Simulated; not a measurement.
# Ho2B4C4, r2SCAN: a self-consistent calculation at fixed positions

Program: an electronic-structure code (development build), plane waves with its own PAW datasets. The cell is strained, with displaced atoms. It was generated, and needn't be a real material.

## Input

Lengths are in Å, energies in eV and positions fractional. Keys for the starting density, mixing and convergence are left out.

```yaml
crystal:
  lattice:
    - [5.369586, 0.00716, 0.008925]
    - [0.00716, 5.393818, 0.003865]
    - [0.005909, 0.002559, 3.562474]
  atoms:
    - { symbol: Ho, position: [0.997843, 0.998149, 0.986672] }
    - { symbol: Ho, position: [0.500146, 0.49622, 0.987439] }
    - { symbol: B, position: [0.370308, 0.856948, 0.493789] }
    - { symbol: B, position: [0.141034, 0.363156, 0.503365] }
    - { symbol: B, position: [0.638049, 0.140714, 0.503988] }
    - { symbol: B, position: [0.862791, 0.636923, 0.508668] }
    - { symbol: C, position: [0.155944, 0.662384, 0.502404] }
    - { symbol: C, position: [0.336595, 0.166658, 0.501848] }
    - { symbol: C, position: [0.830141, 0.343356, 0.508793] }
    - { symbol: C, position: [0.663689, 0.84025, 0.498199] }
kpoints:
  mp_grid: { grid: [4, 4, 5], shift: [0.5, 0.5, 0.5] }
magnetization:
  spin_polarized: false
scf:
  occupations: { method: gaussian, width: 0.1174 }
  lower_state_search: standard
hamiltonian:
  pseudopotentials: { kind: paw }
  xc: r2scan
basis:
  ecutwfc: 500
```

## Result

- Free energy: -24293.6755 eV per cell, -2429.3675 eV per atom (its zero depends on the PAW datasets)
- Energy extrapolated to zero smearing: -24293.5412 eV per cell
- Valence electrons: 70
- k-points at the start of the run: 40
- Spin: not polarised

Electrons near each atom are the smooth valence density's integral over a sphere (radii in Å: Ho 1.40, B 1.15, C 1.06). The spheres may overlap, only waves up to 11 Å⁻¹ are summed, and the values aren't ionic charges.

| Atom | Electrons |
|---|---|
| Ho 1 | 19.01 |
| Ho 2 | 19.03 |
| B 3 | 3.67 |
| B 4 | 3.76 |
| B 5 | 3.79 |
| B 6 | 3.85 |
| C 7 | 4.31 |
| C 8 | 4.30 |
| C 9 | 4.32 |
| C 10 | 4.33 |

Long-wave Fourier components of the smooth valence density, as its integral over the cell times exp(-iG·r), in electrons:

| h k l | d, Å | Re | Im |
|---|---|---|---|
| 0 1 0 | 5.394 | -0.25 | -0.21 |
| 1 0 0 | 5.370 | -0.10 | 0.47 |
| 1 1 0 | 3.811 | 24.8 | 1.00 |
| 1 -1 0 | 3.800 | 25.0 | -0.56 |
| 0 0 1 | 3.562 | 11.9 | 2.79 |
| 0 1 1 | 2.975 | 0.35 | -0.27 |
| 1 0 1 | 2.973 | -0.13 | 0.28 |
| 0 1 -1 | 2.971 | -0.02 | -0.05 |
| 1 0 -1 | 2.964 | 0.20 | -0.18 |
| 0 2 0 | 2.697 | 20.2 | 1.04 |
| 2 0 0 | 2.685 | 20.1 | 0.16 |
| 1 1 1 | 2.607 | 28.4 | 2.38 |
| 1 -1 1 | 2.601 | 28.4 | 1.74 |
| 1 1 -1 | 2.598 | 28.4 | -1.56 |

This state isn't known to be the ground state.
